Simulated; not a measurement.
# As2Na2Ti2O, r2SCAN: a self-consistent calculation at fixed positions

Program: an electronic-structure code (development build), plane waves with its own PAW datasets. The cell is a known structure type with other elements put in, then strained and with its atoms displaced. It was generated, and needn't be a real material.

## Input

Lengths are in Å, energies in eV and positions fractional. Keys for the starting density, mixing and convergence are left out.

```yaml
crystal:
  lattice:
    - [-0.062307, 4.110263, -0.08179]
    - [4.035943, -0.062307, 0.049125]
    - [1.888879, 2.187041, -7.93814]
  atoms:
    - { symbol: As, position: [0.103025, 0.116976, 0.749645] }
    - { symbol: As, position: [0.88513, 0.851567, 0.240973] }
    - { symbol: Na, position: [0.336018, 0.337847, 0.351618] }
    - { symbol: Na, position: [0.719264, 0.664554, 0.640106] }
    - { symbol: Ti, position: [0.496306, 0.004676, 0.99484], spin: 1.0 }
    - { symbol: Ti, position: [0.002442, 0.514061, 0.984442], spin: 1.0 }
    - { symbol: O, position: [0.508243, 0.51937, 0.00437] }
kpoints:
  mp_grid: { grid: [5, 5, 3], shift: [0.0, 0.0, 0.0] }
magnetization:
  spin_polarized: true
scf:
  occupations: { method: gaussian, width: 0.0165 }
hamiltonian:
  pseudopotentials: { kind: paw }
  xc: r2scan
basis:
  ecutwfc: 500
```

## Result

- Free energy: -18290.6227 eV per cell, -2612.9461 eV per atom (its zero depends on the PAW datasets)
- Energy extrapolated to zero smearing: -18290.6226 eV per cell
- Valence electrons: 78
- k-points at the start of the run: 38
- Spin: collinear
- Total spin moment of the cell: about 1.2 μB

Electrons near each atom are the smooth valence density's integral over a sphere (radii in Å: As 1.40, Na 1.40, Ti 1.40, O 0.95). The spheres may overlap, only waves up to 11 Å⁻¹ are summed, and the values aren't ionic charges. The spin moments are the program's own, from other spheres that don't overlap.

| Atom | Electrons | Spin moment, μB |
|---|---|---|
| As 1 | 14.18 | -0.03 |
| As 2 | 14.13 | -0.05 |
| Na 3 | 8.28 | 0.00 |
| Na 4 | 8.29 | 0.00 |
| Ti 5 | 11.10 | 0.41 |
| Ti 6 | 11.03 | 0.40 |
| O 7 | 5.81 | -0.01 |

Long-wave Fourier components of the smooth valence density, as the integral over the cell of the density times exp(-iG·r), in electrons:

| h k l | d, Å | Re | Im |
|---|---|---|---|
| 0 0 1 | 7.915 | 18.0 | 0.99 |
| 1 0 1 | 4.014 | 3.01 | 2.81 |
| 0 0 2 | 3.958 | -4.90 | 0.40 |
| 1 0 0 | 3.937 | 8.10 | 1.51 |
| 0 1 0 | 3.931 | 3.27 | 2.76 |
| 0 1 1 | 3.887 | 7.56 | 2.90 |
| 1 0 2 | 3.305 | -7.02 | -1.97 |
| 0 1 -1 | 3.242 | -6.21 | -0.13 |
| 1 0 -1 | 3.180 | -4.66 | -3.38 |
| 0 1 2 | 3.169 | -4.52 | -1.19 |
| 1 -1 0 | 2.921 | 22.6 | -3.95 |
| 1 1 1 | 2.836 | 22.4 | 0.19 |
| 1 -1 1 | 2.782 | -17.6 | -0.65 |
| 1 -1 -1 | 2.701 | -15.2 | 1.93 |

This state isn't known to be the ground state.
